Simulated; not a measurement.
# Cl4Gd4C2, a composed functional: a self-consistent calculation at fixed positions

Program: an electronic-structure code (development build), plane waves with its own PAW datasets. The cell is a slab in vacuum. It was generated, and needn't be a real material.

## Input

Lengths are in Å, energies in eV and positions fractional. Keys for the starting density, mixing and convergence are left out.

```yaml
crystal:
  lattice:
    - [3.76822, 0.0, 0.0]
    - [1.746278, 3.343603, 0.0]
    - [0.0, 0.0, 33.33263211]
  atoms:
    - { symbol: Cl, position: [0.333107, 0.294052, 0.45058386] }
    - { symbol: Cl, position: [0.416467, 0.255804, 0.74499464] }
    - { symbol: Cl, position: [0.708264, 0.600991, 0.25500537] }
    - { symbol: Cl, position: [0.702403, 0.582918, 0.54481892] }
    - { symbol: Gd, position: [0.416651, 0.228642, 0.30643449] }
    - { symbol: Gd, position: [0.347673, 0.268881, 0.60064473] }
    - { symbol: Gd, position: [0.730335, 0.592868, 0.39505766] }
    - { symbol: Gd, position: [0.720681, 0.599955, 0.68206526] }
    - { symbol: C, position: [0.05542, 0.975343, 0.34878982] }
    - { symbol: C, position: [0.06861, 0.894334, 0.64432633] }
kpoints:
  mp_grid: { grid: [5, 5, 1], shift: [0.0, 0.5, 0.0] }
magnetization:
  spin_polarized: false
scf:
  occupations: { method: fermi_dirac, width: 0.036 }
  lower_state_search: "off"
hamiltonian:
  pseudopotentials: { kind: paw }
  xc: { exchange: rpw86, correlation: lda }
efield:
  axis: 3
  dipole_correction: true
basis:
  ecutwfc: 420
```

## Result

- Free energy: -42838.4270 eV per cell, -4283.8427 eV per atom (its zero depends on the PAW datasets)
- Energy extrapolated to zero smearing: -42838.3844 eV per cell
- Valence electrons: 108
- k-points at the start of the run: 13
- Spin: not polarised

Electrons near each atom are the smooth valence density's integral over a sphere (radii in Å: Cl 1.28, Gd 1.40, C 1.06). The spheres may overlap, only waves up to 11 Å⁻¹ are summed, and the values aren't ionic charges.

| Atom | Electrons |
|---|---|
| Cl 1 | 6.26 |
| Cl 2 | 6.18 |
| Cl 3 | 6.29 |
| Cl 4 | 6.25 |
| Gd 5 | 15.85 |
| Gd 6 | 15.82 |
| Gd 7 | 15.79 |
| Gd 8 | 15.81 |
| C 9 | 3.61 |
| C 10 | 3.69 |

Long-wave Fourier components of the smooth valence density, as its integral over the cell times exp(-iG·r), in electrons:

| h k l | d, Å | Re | Im |
|---|---|---|---|
| 0 0 1 | 33.333 | -60.7 | -1.17 |
| 0 0 2 | 16.666 | -19.7 | -1.27 |
| 0 0 3 | 11.111 | 43.5 | 3.98 |
| 0 0 4 | 8.333 | -16.3 | -1.80 |
| 0 0 5 | 6.667 | 0.06 | -3.06 |
| 0 0 6 | 5.555 | -9.75 | 3.23 |
| 0 0 7 | 4.762 | 16.5 | 2.64 |
| 0 0 8 | 4.167 | -8.33 | -6.57 |
| 0 0 9 | 3.704 | -4.87 | 1.97 |
| 0 1 0 | 3.344 | -21.7 | -11.1 |
| 1 0 0 | 3.340 | -22.6 | 7.63 |
| 0 0 10 | 3.333 | 16.6 | 6.41 |
| 0 1 1 | 3.327 | 11.0 | 3.01 |
| 0 1 -1 | 3.327 | 16.0 | 8.68 |

A later search on this cell and these settings reached a state 5.2 meV per atom lower, so the state above isn't the ground state.
